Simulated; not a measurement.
# Ta2V4, a composed functional +U: a self-consistent calculation at fixed positions

Program: an electronic-structure code (development build), plane waves with its own PAW datasets. The cell is strained, with displaced atoms. It was generated, and needn't be a real material.

## Input

Lengths are in Å, energies in eV and positions fractional. Keys for the starting density, mixing and convergence are left out.

```yaml
crystal:
  lattice:
    - [-0.003647, 3.635234, 3.62428]
    - [3.594285, 0.014233, 3.606399]
    - [3.587283, 3.610353, 0.021235]
  atoms:
    - { symbol: Ta, position: [9.3e-05, 0.989691, 0.988426] }
    - { symbol: Ta, position: [0.207109, 0.268335, 0.233172] }
    - { symbol: V, position: [0.652807, 0.614453, 0.612374] }
    - { symbol: V, position: [0.141555, 0.611879, 0.633367] }
    - { symbol: V, position: [0.626723, 0.58391, 0.098757] }
    - { symbol: V, position: [0.637162, 0.13044, 0.612697] }
kpoints:
  mp_grid: { grid: [4, 4, 4], shift: [0.0, 0.0, 0.0] }
magnetization:
  spin_polarized: false
scf:
  occupations: { method: methfessel_paxton, width: 0.2988 }
  lower_state_search: "off"
hamiltonian:
  pseudopotentials: { kind: paw }
  xc: { exchange: slater, correlation: vwn5 }
  hubbard:
    projectors: all-electron-ortho-atomic
    sites: [{ species: V, l: d, u_eff: 2.76 }]
basis:
  ecutwfc: 420
```

## Result

- Free energy: -30796.0106 eV per cell, -5132.6684 eV per atom (its zero depends on the PAW datasets)
- Energy extrapolated to zero smearing: -30796.0078 eV per cell
- Valence electrons: 78
- k-points at the start of the run: 36
- Spin: not polarised

Electrons near each atom are the smooth valence density's integral over a sphere (radii in Å: Ta 1.40, V 1.40). The spheres may overlap, only waves up to 11 Å⁻¹ are summed, and the values aren't ionic charges.

| Atom | Electrons |
|---|---|
| Ta 1 | 11.15 |
| Ta 2 | 11.18 |
| V 3 | 12.59 |
| V 4 | 12.55 |
| V 5 | 12.59 |
| V 6 | 12.55 |

Eigenvalues of the Hubbard occupation matrices (for one spin):

- V 3 3d: 0.34 0.37 0.39 0.45 0.47
- V 4 3d: 0.34 0.36 0.38 0.46 0.46
- V 5 3d: 0.34 0.36 0.41 0.44 0.46
- V 6 3d: 0.34 0.34 0.39 0.46 0.47

Long-wave Fourier components of the smooth valence density, as its integral over the cell times exp(-iG·r), in electrons:

| h k l | d, Å | Re | Im |
|---|---|---|---|
| 1 0 0 | 4.180 | -1.77 | 6.80 |
| 1 1 1 | 4.174 | -4.87 | -6.19 |
| 0 1 0 | 4.152 | -9.37 | 2.61 |
| 0 0 1 | 4.141 | -4.11 | 6.61 |
| 1 0 1 | 3.615 | -0.34 | -2.57 |
| 1 1 0 | 3.605 | 2.62 | -0.44 |
| 0 1 1 | 3.593 | -2.72 | 0.43 |
| 2 1 1 | 2.567 | 9.48 | 8.25 |
| 1 -1 0 | 2.552 | 9.82 | -0.42 |
| 1 2 1 | 2.546 | 8.77 | 6.63 |
| 1 1 2 | 2.545 | 11.1 | -1.97 |
| 1 0 -1 | 2.543 | 10.2 | -0.82 |
| 0 1 -1 | 2.539 | 10.3 | -0.14 |
| 2 0 1 | 2.186 | 13.4 | 8.76 |

This state isn't known to be the ground state.
